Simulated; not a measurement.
# Ge2BLi4, PBE: a self-consistent calculation at fixed positions

Program: an electronic-structure code (development build), plane waves with its own PAW datasets. The cell is strained, with displaced atoms. It was generated, and needn't be a real material.

## Input

Lengths are in Å, energies in eV and positions fractional. Keys for the starting density, mixing and convergence are left out.

```yaml
crystal:
  lattice:
    - [4.452768, -0.046872, 0.15679]
    - [-2.266977, 4.144189, -0.002718]
    - [-2.025254, 1.516658, 6.047612]
  atoms:
    - { symbol: Ge, position: [0.402649, 0.640742, 0.206835] }
    - { symbol: Ge, position: [0.297512, 0.695143, 0.808185] }
    - { symbol: B, position: [0.119717, 0.84176, 0.386662] }
    - { symbol: Li, position: [0.806925, 0.177538, 0.496027] }
    - { symbol: Li, position: [0.684464, 0.317462, 0.076314] }
    - { symbol: Li, position: [0.974419, 0.987856, 0.975338] }
    - { symbol: Li, position: [0.571424, 0.511112, 0.585058] }
kpoints:
  mp_grid: { grid: [5, 5, 3], shift: [0.0, 0.0, 0.0] }
magnetization:
  spin_polarized: false
scf:
  occupations: { method: fermi_dirac }
  lower_state_search: "off"
hamiltonian:
  pseudopotentials: { kind: paw }
  xc: pbe
basis:
  ecutwfc: 420
```

## Result

- Free energy: -9563.3604 eV per cell, -1366.1943 eV per atom (its zero depends on the PAW datasets)
- Energy extrapolated to zero smearing: -9563.3146 eV per cell
- Valence electrons: 43
- k-points at the start of the run: 38
- Spin: not polarised

Electrons near each atom are the smooth valence density's integral over a sphere (radii in Å: Ge 1.40, B 1.15, Li 1.40). The spheres may overlap, only waves up to 11 Å⁻¹ are summed, and the values aren't ionic charges.

| Atom | Electrons |
|---|---|
| Ge 1 | 12.88 |
| Ge 2 | 12.86 |
| B 3 | 2.18 |
| Li 4 | 2.60 |
| Li 5 | 2.66 |
| Li 6 | 2.71 |
| Li 7 | 2.79 |

Long-wave Fourier components of the smooth valence density, as its integral over the cell times exp(-iG·r), in electrons:

| h k l | d, Å | Re | Im |
|---|---|---|---|
| 0 0 1 | 6.086 | 6.03 | -1.51 |
| 0 1 0 | 3.983 | -9.71 | 17.1 |
| 1 0 0 | 3.853 | -10.8 | -12.9 |
| 1 -1 -1 | 3.824 | -4.95 | 11.4 |
| 0 1 1 | 3.810 | -3.24 | 7.15 |
| 1 -1 0 | 3.683 | -6.87 | 14.8 |
| 1 0 -1 | 3.468 | -5.38 | -9.32 |
| 1 0 1 | 3.078 | 1.10 | -0.65 |
| 0 0 2 | 3.043 | -9.88 | 0.44 |
| 0 1 -1 | 3.000 | 0.12 | 2.58 |
| 1 -1 -2 | 2.923 | 5.13 | -6.57 |
| 0 1 2 | 2.787 | 4.39 | -10.5 |
| 1 -1 1 | 2.742 | 0.89 | -2.20 |
| 1 0 -2 | 2.557 | 3.88 | 8.43 |

This state isn't known to be the ground state.
